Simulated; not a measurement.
# O2KLa, PBE: a self-consistent calculation at fixed positions

Program: an electronic-structure code (development build), plane waves with its own PAW datasets. The cell is a known structure type with other elements put in, at an estimated volume. It was generated, and needn't be a real material.

## Input

Lengths are in Å, energies in eV and positions fractional. Keys for the starting density, mixing and convergence are left out.

```yaml
crystal:
  lattice:
    - [1.798128, 3.114447, 0.0]
    - [-1.798128, 3.114447, 0.0]
    - [0.0, -2.076295, 6.518945]
  atoms:
    - { symbol: O, position: [0.22, 0.22, 0.66], spin: 0.25 }
    - { symbol: O, position: [0.78, 0.78, 0.34], spin: 0.25 }
    - { symbol: K, position: [0.0, 0.0, 0.0], spin: 0.25 }
    - { symbol: La, position: [0.5, 0.5, 0.5], spin: 0.25 }
kpoints:
  mp_grid: { grid: [6, 6, 3], shift: [0.5, 0.5, 0.5] }
magnetization:
  spin_polarized: true
scf:
  occupations: { method: fermi_dirac, width: 0.0756 }
hamiltonian:
  pseudopotentials: { kind: paw }
  xc: pbe
basis:
  ecutwfc: 420
total_charge: 1.0
```

## Result

- Free energy: -8935.0880 eV per cell, -2233.7720 eV per atom (its zero depends on the PAW datasets)
- Energy extrapolated to zero smearing: -8935.0598 eV per cell
- Valence electrons: 31
- k-points at the start of the run: 33
- Spin: collinear
- Total spin moment of the cell: about 1.0 μB

Electrons near each atom are the smooth valence density's integral over a sphere (radii in Å: O 0.95, K 1.40, La 1.40). The spheres may overlap, only waves up to 11 Å⁻¹ are summed, and the values aren't ionic charges. The spin moments are the program's own, from other spheres that don't overlap.

| Atom | Electrons | Spin moment, μB |
|---|---|---|
| O 1 | 5.56 | 0.43 |
| O 2 | 5.56 | 0.43 |
| K 3 | 7.78 | 0.00 |
| La 4 | 8.38 | 0.08 |

Long-wave Fourier components of the smooth valence density, as its integral over the cell times exp(-iG·r), in electrons:

| h k l | d, Å | Re | Im |
|---|---|---|---|
| 0 0 1 | 6.519 | -7.08 | 0.00 |
| 0 0 2 | 3.260 | 6.06 | 0.00 |
| 1 1 -1 | 3.076 | 2.68 | 0.00 |
| 0 1 0 | 3.076 | 2.68 | 0.00 |
| 1 0 0 | 3.076 | 2.68 | 0.00 |
| 0 1 -1 | 2.968 | 0.66 | 0.00 |
| 1 1 0 | 2.968 | 0.66 | 0.00 |
| 1 0 -1 | 2.968 | 0.66 | 0.00 |
| 0 1 1 | 2.627 | 13.6 | 0.00 |
| 1 1 -2 | 2.627 | 13.6 | 0.00 |
| 1 0 1 | 2.627 | 13.6 | 0.00 |
| 0 1 -2 | 2.436 | 7.46 | 0.00 |
| 1 1 1 | 2.436 | 7.46 | 0.00 |
| 1 0 -2 | 2.436 | 7.46 | 0.00 |

This state isn't known to be the ground state.
